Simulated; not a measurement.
# Zn2F4, r2SCAN: a self-consistent calculation at fixed positions

Program: an electronic-structure code (development build), plane waves with its own PAW datasets. The cell is strained, with displaced atoms. It was generated, and needn't be a real material.

## Input

Lengths are in Å, energies in eV and positions fractional. Keys for the starting density, mixing and convergence are left out.

```yaml
crystal:
  lattice:
    - [4.800553, 0.099489, -0.031459]
    - [0.099489, 4.699615, 0.020726]
    - [-0.020955, 0.013805, 3.144373]
  atoms:
    - { symbol: Zn, position: [0.995385, 0.006385, 0.001636] }
    - { symbol: Zn, position: [0.50591, 0.495277, 0.505907] }
    - { symbol: F, position: [0.305874, 0.293386, 0.00317] }
    - { symbol: F, position: [0.205318, 0.799874, 0.474122] }
    - { symbol: F, position: [0.689044, 0.706194, 0.003242] }
    - { symbol: F, position: [0.803304, 0.204154, 0.498348] }
kpoints:
  mp_grid: { grid: [4, 4, 6], shift: [0.0, 0.5, 0.0] }
magnetization:
  spin_polarized: false
scf:
  occupations: { method: fermi_dirac, width: 0.0204 }
  lower_state_search: "off"
hamiltonian:
  pseudopotentials: { kind: paw }
  xc: r2scan
basis:
  ecutwfc: 500
```

## Result

- Free energy: -9894.1949 eV per cell, -1649.0325 eV per atom (its zero depends on the PAW datasets)
- Energy extrapolated to zero smearing: -9894.1949 eV per cell
- Valence electrons: 52
- k-points at the start of the run: 48
- Spin: not polarised

Electrons near each atom are the smooth valence density's integral over a sphere (radii in Å: Zn 1.40, F 0.96). The spheres may overlap, only waves up to 11 Å⁻¹ are summed, and the values aren't ionic charges.

| Atom | Electrons |
|---|---|
| Zn 1 | 11.41 |
| Zn 2 | 11.53 |
| F 3 | 6.75 |
| F 4 | 6.76 |
| F 5 | 6.75 |
| F 6 | 6.79 |

Long-wave Fourier components of the smooth valence density, as its integral over the cell times exp(-iG·r), in electrons:

| h k l | d, Å | Re | Im |
|---|---|---|---|
| 1 0 0 | 4.797 | -0.74 | 0.45 |
| 0 1 0 | 4.696 | 0.31 | -0.72 |
| 1 1 0 | 3.429 | 20.0 | -0.79 |
| 1 -1 0 | 3.288 | 19.4 | 0.31 |
| 0 0 1 | 3.144 | 0.09 | -0.97 |
| 1 0 -1 | 2.646 | 9.68 | 0.44 |
| 0 1 1 | 2.624 | 10.6 | -0.57 |
| 1 0 1 | 2.614 | 8.13 | -0.65 |
| 0 1 -1 | 2.602 | 9.08 | 0.60 |
| 2 0 0 | 2.398 | 0.04 | 0.07 |
| 0 2 0 | 2.348 | -1.02 | 0.02 |
| 1 1 -1 | 2.321 | -16.6 | 0.66 |
| 1 1 1 | 2.314 | -16.6 | -0.24 |
| 1 -1 -1 | 2.290 | 16.9 | 0.31 |

This state isn't known to be the ground state.
